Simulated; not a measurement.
# I6Y2, r2SCAN0: a self-consistent calculation at fixed positions

Program: an electronic-structure code (development build), plane waves with its own PAW datasets. The cell is strained, with displaced atoms. It was generated, and needn't be a real material.

## Input

Lengths are in Å, energies in eV and positions fractional. Keys for the starting density, mixing and convergence are left out.

```yaml
crystal:
  lattice:
    - [7.372626, 0.004494, -0.002583]
    - [-3.682421, 6.392241, 0.000367]
    - [-3.687418, 2.128256, 6.853628]
  atoms:
    - { symbol: I, position: [0.069442, 0.592201, 0.240457] }
    - { symbol: I, position: [0.428126, 0.249995, 0.253996] }
    - { symbol: I, position: [0.751635, 0.929578, 0.245277] }
    - { symbol: I, position: [0.936288, 0.422675, 0.746325] }
    - { symbol: I, position: [0.585103, 0.767784, 0.755515] }
    - { symbol: I, position: [0.234048, 0.066903, 0.740847] }
    - { symbol: "Y", position: [0.177129, 0.829811, 0.501014] }
    - { symbol: "Y", position: [0.835832, 0.162864, 0.504229] }
kpoints:
  mp_grid: { grid: [2, 2, 2], shift: [0, 0, 0] }
magnetization:
  spin_polarized: false
scf:
  occupations: { method: gaussian, width: 0.0127 }
hamiltonian:
  pseudopotentials: { kind: paw }
  xc: r2scan0
basis:
  ecutwfc: 500
```

## Result

The hybrid ran on the mesh above. Its free energy and density were then corrected to a 3×3×3 mesh, by adding the change that an r2SCAN run showed between the two meshes.

- Free energy: -52901.0571 eV per cell, -6612.6321 eV per atom (its zero depends on the PAW datasets)
- Valence electrons: 124
- k-points at the start of the run: 8
- Spin: not polarised

Electrons near each atom are the smooth valence density's integral over a sphere (radii in Å: I 1.40, Y 1.40). The spheres may overlap, only waves up to 11 Å⁻¹ are summed, and the values aren't ionic charges.

| Atom | Electrons |
|---|---|
| I 1 | 15.18 |
| I 2 | 15.18 |
| I 3 | 15.16 |
| I 4 | 15.19 |
| I 5 | 15.20 |
| I 6 | 15.20 |
| Y 7 | 8.77 |
| Y 8 | 8.76 |

Long-wave Fourier components of the smooth valence density, as the integral over the cell of the density times exp(-iG·r), in electrons:

| h k l | d, Å | Re | Im |
|---|---|---|---|
| 0 0 1 | 6.853 | -17.8 | 0.24 |
| 0 1 0 | 6.106 | 11.7 | 1.58 |
| 1 0 0 | 6.101 | 10.8 | 0.34 |
| 1 -1 -1 | 6.098 | 12.4 | 0.98 |
| 1 0 -1 | 5.429 | -10.7 | -0.74 |
| 0 1 1 | 5.429 | -10.8 | 2.91 |
| 1 -1 0 | 5.422 | -11.4 | 0.35 |
| 0 1 -1 | 4.006 | -5.65 | 0.56 |
| 1 -1 -2 | 4.004 | -3.71 | -1.32 |
| 1 0 1 | 4.003 | -3.29 | 3.20 |
| 1 1 0 | 3.692 | -22.1 | 1.41 |
| 1 -2 -1 | 3.688 | -24.6 | -1.92 |
| 2 -1 -1 | 3.686 | -21.1 | -1.34 |
| 1 0 -2 | 3.459 | 4.63 | 2.43 |

This state isn't known to be the ground state.
